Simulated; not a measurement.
# CSe4SnCu2, r2SCAN with spin-orbit coupling: a self-consistent calculation at fixed positions

Program: an electronic-structure code (development build), plane waves with its own PAW datasets. The cell is a known structure type with other elements put in, then strained and with its atoms displaced. It was generated, and needn't be a real material.

## Input

Lengths are in Å, energies in eV and positions fractional. Keys for the starting density, mixing and convergence are left out.

```yaml
crystal:
  lattice:
    - [-0.036682, 5.785503, -0.039765]
    - [5.657094, -0.036682, -0.035719]
    - [2.845861, 2.914103, -5.705499]
  atoms:
    - { symbol: C, position: [0.004124, 0.995503, 0.005637] }
    - { symbol: Se, position: [0.305134, 0.34395, 0.76936] }
    - { symbol: Se, position: [0.635346, 0.152787, 0.260857] }
    - { symbol: Se, position: [0.923654, 0.877759, 0.739427] }
    - { symbol: Se, position: [0.128627, 0.617902, 0.310613] }
    - { symbol: Sn, position: [0.497576, 0.521834, 0.962346] }
    - { symbol: Cu, position: [0.782134, 0.240608, 0.48321], spin: 1, spin_axis: [0.40596, 0.41569, -0.81388] }
    - { symbol: Cu, position: [0.247988, 0.835823, 0.473961], spin: 1, spin_axis: [0.40596, 0.41569, -0.81388] }
kpoints:
  mp_grid: { grid: [4, 4, 3], shift: [0.0, 0.0, 0.0] }
magnetization:
  noncollinear: true
  spin_orbit: true
scf:
  occupations: { method: fermi_dirac }
hamiltonian:
  pseudopotentials: { kind: paw_fr }
  xc: r2scan
basis:
  ecutwfc: 500
```

## Result

- Free energy: -41434.7432 eV per cell, -5179.3429 eV per atom (its zero depends on the PAW datasets)
- Energy extrapolated to zero smearing: -41434.7020 eV per cell
- Valence electrons: 120
- k-points at the start of the run: 48
- Spin: spinor wavefunctions, with every site's spin moment under 0.01 μB

Electrons near each atom are the smooth valence density's integral over a sphere (radii in Å: C 1.06, Se 1.40, Sn 1.40, Cu 1.40). The spheres may overlap, only waves up to 11 Å⁻¹ are summed, and the values aren't ionic charges.

| Atom | Electrons |
|---|---|
| C 1 | 3.14 |
| Se 2 | 15.01 |
| Se 3 | 15.10 |
| Se 4 | 15.23 |
| Se 5 | 15.02 |
| Sn 6 | 12.18 |
| Cu 7 | 18.50 |
| Cu 8 | 18.95 |

Long-wave Fourier components of the smooth valence density, as its integral over the cell times exp(-iG·r), in electrons:

| h k l | d, Å | Re | Im |
|---|---|---|---|
| 0 0 1 | 5.667 | -25.4 | -1.31 |
| 1 0 1 | 5.182 | -8.94 | 5.66 |
| 1 0 0 | 5.123 | 3.76 | -6.75 |
| 0 1 1 | 5.087 | -16.1 | -0.99 |
| 0 1 0 | 5.036 | 2.01 | -4.59 |
| 1 -1 0 | 4.071 | -17.7 | -4.08 |
| 1 1 1 | 4.018 | -18.1 | -3.90 |
| 1 1 2 | 3.307 | 30.8 | -40.4 |
| 1 -1 1 | 3.307 | 42.5 | 55.2 |
| 1 -1 -1 | 3.305 | 45.0 | -44.3 |
| 1 1 0 | 3.249 | 38.1 | 31.9 |
| 1 0 2 | 3.184 | 2.94 | 1.31 |
| 0 1 2 | 3.160 | -1.47 | -5.26 |
| 1 0 -1 | 3.143 | -17.8 | -3.06 |

This state isn't known to be the ground state.
